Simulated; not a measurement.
# OsCl2, r2SCAN: a self-consistent calculation at fixed positions

Program: an electronic-structure code (development build), plane waves with its own PAW datasets. The cell is a known structure type with other elements put in, at an estimated volume. It was generated, and needn't be a real material.

## Input

Lengths are in Å, energies in eV and positions fractional. Keys for the starting density, mixing and convergence are left out.

```yaml
crystal:
  lattice:
    - [3.6765739, 0.0, 0.0]
    - [-1.83828744, 3.18400785, 0.0]
    - [0.0, 0.0, 4.99753465]
  atoms:
    - { symbol: Os, position: [0.0, 0.0, 0.0] }
    - { symbol: Cl, position: [0.33333, 0.66667, 0.25] }
    - { symbol: Cl, position: [0.66667, 0.33333, 0.75] }
kpoints:
  mp_grid: { grid: [6, 6, 4], shift: [0.0, 0.0, 0.0] }
magnetization:
  spin_polarized: false
scf:
  occupations: { method: gaussian, width: 0.0708 }
  lower_state_search: "off"
hamiltonian:
  pseudopotentials: { kind: paw }
  xc: r2scan
basis:
  ecutwfc: 500
```

## Result

- Free energy: -13564.6716 eV per cell, -4521.5572 eV per atom (its zero depends on the PAW datasets)
- Energy extrapolated to zero smearing: -13564.6716 eV per cell
- Valence electrons: 30
- k-points at the start of the run: 24
- Spin: not polarised

Electrons near each atom are the smooth valence density's integral over a sphere (radii in Å: Os 1.40, Cl 1.28). The spheres may overlap, only waves up to 11 Å⁻¹ are summed, and the values aren't ionic charges.

| Atom | Electrons |
|---|---|
| Os 1 | 14.76 |
| Cl 2 | 6.32 |
| Cl 3 | 6.32 |

Long-wave Fourier components of the smooth valence density, as its integral over the cell times exp(-iG·r), in electrons:

| h k l | d, Å | Re | Im |
|---|---|---|---|
| 0 0 1 | 4.997 | 12.8 | 0.00 |
| 0 1 0 | 3.184 | 5.94 | 0.00 |
| 1 0 0 | 3.184 | 5.94 | 0.00 |
| 1 -1 0 | 3.184 | 5.94 | 0.00 |
| 0 1 1 | 2.685 | 13.0 | 0.00 |
| 0 1 -1 | 2.685 | 3.06 | 0.00 |
| 1 0 1 | 2.685 | 3.06 | 0.00 |
| 1 0 -1 | 2.685 | 13.0 | 0.00 |
| 1 -1 1 | 2.685 | 13.0 | 0.00 |
| 1 -1 -1 | 2.685 | 3.06 | 0.00 |
| 0 0 2 | 2.499 | 2.40 | 0.00 |
| 0 1 2 | 1.966 | 6.20 | 0.00 |
| 0 1 -2 | 1.966 | 6.28 | 0.00 |
| 1 0 2 | 1.966 | 6.28 | 0.00 |

This state isn't known to be the ground state.
